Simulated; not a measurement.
# Cu2S4Ga2, PBE with spin-orbit coupling: a self-consistent calculation at fixed positions

Program: an electronic-structure code (development build), plane waves with its own PAW datasets. The cell is a known structure type with other elements put in, at an estimated volume. It was generated, and needn't be a real material.

## Input

Lengths are in Å, energies in eV and positions fractional. Keys for the starting density, mixing and convergence are left out.

```yaml
crystal:
  lattice:
    - [0.0, 5.478265, 0.0]
    - [5.478265, 0.0, 0.0]
    - [2.739132, 2.739132, -5.44262]
  atoms:
    - { symbol: Cu, position: [0.0, 0.0, 0.0], spin: 1, spin_axis: [0.41002, 0.41002, -0.81471] }
    - { symbol: Cu, position: [0.75, 0.25, 0.5], spin: 1, spin_axis: [0.41002, 0.41002, -0.81471] }
    - { symbol: S, position: [0.375, 0.375, 0.75] }
    - { symbol: S, position: [0.625, 0.125, 0.25] }
    - { symbol: S, position: [0.875, 0.875, 0.75] }
    - { symbol: S, position: [0.125, 0.625, 0.25] }
    - { symbol: Ga, position: [0.5, 0.5, 0.0] }
    - { symbol: Ga, position: [0.25, 0.75, 0.5] }
kpoints:
  mp_grid: { grid: [4, 4, 4], shift: [0.0, 0.0, 0.0] }
magnetization:
  noncollinear: true
  spin_orbit: true
scf:
  occupations: { method: fermi_dirac }
hamiltonian:
  pseudopotentials: { kind: paw_fr }
  xc: pbe
basis:
  ecutwfc: 420
```

## Result

- Free energy: -24430.0917 eV per cell, -3053.7615 eV per atom (its zero depends on the PAW datasets)
- Energy extrapolated to zero smearing: -24430.0879 eV per cell
- Valence electrons: 88
- k-points at the start of the run: 36
- Spin: spinor wavefunctions, with every site's spin moment under 0.01 μB

Electrons near each atom are the smooth valence density's integral over a sphere (radii in Å: Cu 1.40, S 1.32, Ga 1.40). The spheres may overlap, only waves up to 11 Å⁻¹ are summed, and the values aren't ionic charges.

| Atom | Electrons |
|---|---|
| Cu 1 | 18.59 |
| Cu 2 | 18.59 |
| S 3 | 5.39 |
| S 4 | 5.39 |
| S 5 | 5.39 |
| S 6 | 5.39 |
| Ga 7 | 12.10 |
| Ga 8 | 12.10 |

Long-wave Fourier components of the smooth valence density, as its integral over the cell times exp(-iG·r), in electrons:

| h k l | d, Å | Re | Im |
|---|---|---|---|
| 0 1 0 | 4.894 | 6.04 | -6.04 |
| 1 0 0 | 4.894 | 6.04 | 6.04 |
| 0 1 1 | 4.894 | 6.04 | 6.04 |
| 1 0 1 | 4.894 | 6.04 | -6.04 |
| 1 1 0 | 3.156 | 48.3 | 11.4 |
| 1 -1 1 | 3.156 | 48.3 | 11.4 |
| 1 -1 -1 | 3.156 | 48.3 | -11.4 |
| 1 1 2 | 3.156 | 48.3 | -11.4 |
| 0 1 -1 | 3.025 | 5.64 | 5.64 |
| 1 0 -1 | 3.025 | 5.64 | -5.64 |
| 0 1 2 | 3.025 | 5.64 | -5.64 |
| 1 0 2 | 3.025 | 5.64 | 5.64 |
| 0 2 1 | 2.739 | 36.3 | 0.00 |
| 2 0 1 | 2.739 | 36.3 | 0.00 |

This state isn't known to be the ground state.
